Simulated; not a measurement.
# Li8Cd4Si4, r2SCAN: a self-consistent calculation at fixed positions

Program: an electronic-structure code (development build), plane waves with its own PAW datasets. The cell is a known structure type with other elements put in, then strained and with its atoms displaced. It was generated, and needn't be a real material.

## Input

Lengths are in Å, energies in eV and positions fractional. Keys for the starting density, mixing and convergence are left out.

```yaml
crystal:
  lattice:
    - [4.52831, 0.012655, -0.00035]
    - [-2.253196, 3.909366, 0.028878]
    - [-0.001354, 0.12836, 17.386588]
  atoms:
    - { symbol: Li, position: [0.336299, 0.659121, 0.047979] }
    - { symbol: Li, position: [0.613656, 0.318011, 0.96646] }
    - { symbol: Cd, position: [0.004476, 0.02385, 0.377303] }
    - { symbol: Cd, position: [0.039068, 0.020899, 0.614266] }
    - { symbol: Li, position: [0.306403, 0.667805, 0.539437] }
    - { symbol: Li, position: [0.660511, 0.261285, 0.453167] }
    - { symbol: Cd, position: [0.005924, 0.991407, 0.12337] }
    - { symbol: Cd, position: [0.975599, 0.003348, 0.864386] }
    - { symbol: Si, position: [0.350507, 0.642259, 0.874488] }
    - { symbol: Si, position: [0.645177, 0.295844, 0.127785] }
    - { symbol: Li, position: [0.35288, 0.643256, 0.706983] }
    - { symbol: Li, position: [0.638648, 0.319184, 0.29341] }
    - { symbol: Li, position: [0.318596, 0.686593, 0.21816] }
    - { symbol: Li, position: [0.696264, 0.345436, 0.789047] }
    - { symbol: Si, position: [0.337445, 0.644193, 0.373141] }
    - { symbol: Si, position: [0.694048, 0.341311, 0.626416] }
kpoints:
  mp_grid: { grid: [5, 5, 1], shift: [0.0, 0.0, 0.0] }
magnetization:
  spin_polarized: false
scf:
  occupations: { method: cold, width: 0.1523 }
  lower_state_search: "off"
hamiltonian:
  pseudopotentials: { kind: paw }
  xc: r2scan
basis:
  ecutwfc: 500
```

## Result

- Free energy: -37272.9662 eV per cell, -2329.5604 eV per atom (its zero depends on the PAW datasets)
- Energy extrapolated to zero smearing: -37272.9660 eV per cell
- Valence electrons: 120
- k-points at the start of the run: 13
- Spin: not polarised

Electrons near each atom are the smooth valence density's integral over a sphere (radii in Å: Li 1.40, Cd 1.40, Si 1.40). The spheres may overlap, only waves up to 11 Å⁻¹ are summed, and the values aren't ionic charges.

| Atom | Electrons |
|---|---|
| Li 1 | 2.56 |
| Li 2 | 2.51 |
| Cd 3 | 18.90 |
| Cd 4 | 18.86 |
| Li 5 | 2.58 |
| Li 6 | 2.60 |
| Cd 7 | 18.87 |
| Cd 8 | 18.89 |
| Si 9 | 3.26 |
| Si 10 | 3.25 |
| Li 11 | 2.53 |
| Li 12 | 2.58 |
| Li 13 | 2.56 |
| Li 14 | 2.58 |
| Si 15 | 3.29 |
| Si 16 | 3.23 |

Long-wave Fourier components of the smooth valence density, as its integral over the cell times exp(-iG·r), in electrons:

| h k l | d, Å | Re | Im |
|---|---|---|---|
| 0 0 1 | 17.385 | -2.18 | -0.18 |
| 0 0 2 | 8.693 | 0.48 | 0.03 |
| 0 0 3 | 5.795 | -4.56 | -1.78 |
| 0 0 4 | 4.346 | -63.9 | -8.78 |
| 1 0 0 | 3.930 | 48.9 | -2.92 |
| 0 1 0 | 3.915 | 50.5 | -4.79 |
| 1 -1 0 | 3.910 | 49.6 | 2.20 |
| 1 0 1 | 3.839 | -2.95 | 4.59 |
| 0 1 1 | 3.832 | -1.18 | 2.57 |
| 1 0 -1 | 3.827 | -1.47 | 3.58 |
| 1 -1 -1 | 3.821 | 0.85 | -0.95 |
| 1 -1 1 | 3.809 | -1.11 | 1.15 |
| 0 1 -1 | 3.808 | -2.04 | 4.41 |
| 1 0 2 | 3.590 | -6.22 | -1.60 |

This state isn't known to be the ground state.
